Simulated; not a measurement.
# BaGd2AgO5, a composed functional: a self-consistent calculation at fixed positions

Program: an electronic-structure code (development build), plane waves with its own PAW datasets. The cell is a known structure type with other elements put in, at an estimated volume. It was generated, and needn't be a real material.

## Input

Lengths are in Å, energies in eV and positions fractional. Keys for the starting density, mixing and convergence are left out.

```yaml
crystal:
  lattice:
    - [0.0, 5.99401429, 0.0]
    - [3.85621683, 0.0, 0.0]
    - [1.92810892, 2.99700714, -5.94287094]
  atoms:
    - { symbol: Ba, position: [0.0, 0.0, 0.0] }
    - { symbol: Gd, position: [0.7033, 0.2033, 0.5934] }
    - { symbol: Gd, position: [0.2967, 0.7967, 0.4066] }
    - { symbol: Ag, position: [0.5, 0.5, 0.0] }
    - { symbol: O, position: [0.5, 0.0, 0.0] }
    - { symbol: O, position: [0.109, 0.351, 0.298] }
    - { symbol: O, position: [0.593, 0.351, 0.298] }
    - { symbol: O, position: [0.891, 0.649, 0.702] }
    - { symbol: O, position: [0.407, 0.649, 0.702] }
kpoints:
  mp_grid: { grid: [4, 5, 3], shift: [0.0, 0.0, 0.0] }
magnetization:
  spin_polarized: false
scf:
  occupations: { method: gaussian, width: 0.07 }
  lower_state_search: "off"
hamiltonian:
  pseudopotentials: { kind: paw }
  xc: { exchange: { rpbe: 0.8, b88: 0.2 }, correlation: pbe }
basis:
  ecutwfc: 420
```

## Result

- Free energy: -35094.2927 eV per cell, -3899.3659 eV per atom (its zero depends on the PAW datasets)
- Energy extrapolated to zero smearing: -35094.2529 eV per cell
- Valence electrons: 95
- k-points at the start of the run: 31
- Spin: not polarised

Electrons near each atom are the smooth valence density's integral over a sphere (radii in Å: Ba 1.40, Gd 1.40, Ag 1.40, O 0.95). The spheres may overlap, only waves up to 11 Å⁻¹ are summed, and the values aren't ionic charges.

| Atom | Electrons |
|---|---|
| Ba 1 | 7.34 |
| Gd 2 | 15.86 |
| Gd 3 | 15.86 |
| Ag 4 | 18.64 |
| O 5 | 5.79 |
| O 6 | 5.61 |
| O 7 | 5.61 |
| O 8 | 5.61 |
| O 9 | 5.61 |

Long-wave Fourier components of the smooth valence density, as its integral over the cell times exp(-iG·r), in electrons:

| h k l | d, Å | Re | Im |
|---|---|---|---|
| 0 0 1 | 5.943 | -2.32 | 0.00 |
| 1 0 0 | 5.352 | -24.4 | 0.00 |
| 1 0 1 | 5.352 | -24.4 | 0.00 |
| 0 1 0 | 3.668 | -9.54 | 0.00 |
| 0 1 1 | 3.668 | -9.50 | 0.00 |
| 1 0 -1 | 3.305 | 4.35 | 0.00 |
| 1 0 2 | 3.305 | 4.35 | 0.00 |
| 1 1 1 | 3.243 | -9.14 | 0.00 |
| 1 -1 0 | 3.243 | -9.14 | 0.00 |
| 2 0 1 | 2.997 | 23.3 | 0.00 |
| 0 0 2 | 2.971 | 13.5 | 0.00 |
| 1 1 0 | 2.847 | 27.4 | 0.00 |
| 1 1 2 | 2.847 | 27.4 | 0.00 |
| 1 -1 1 | 2.847 | 27.4 | 0.00 |

A later search on this cell and these settings reached a state 3.4 meV per atom lower, so the state above isn't the ground state.
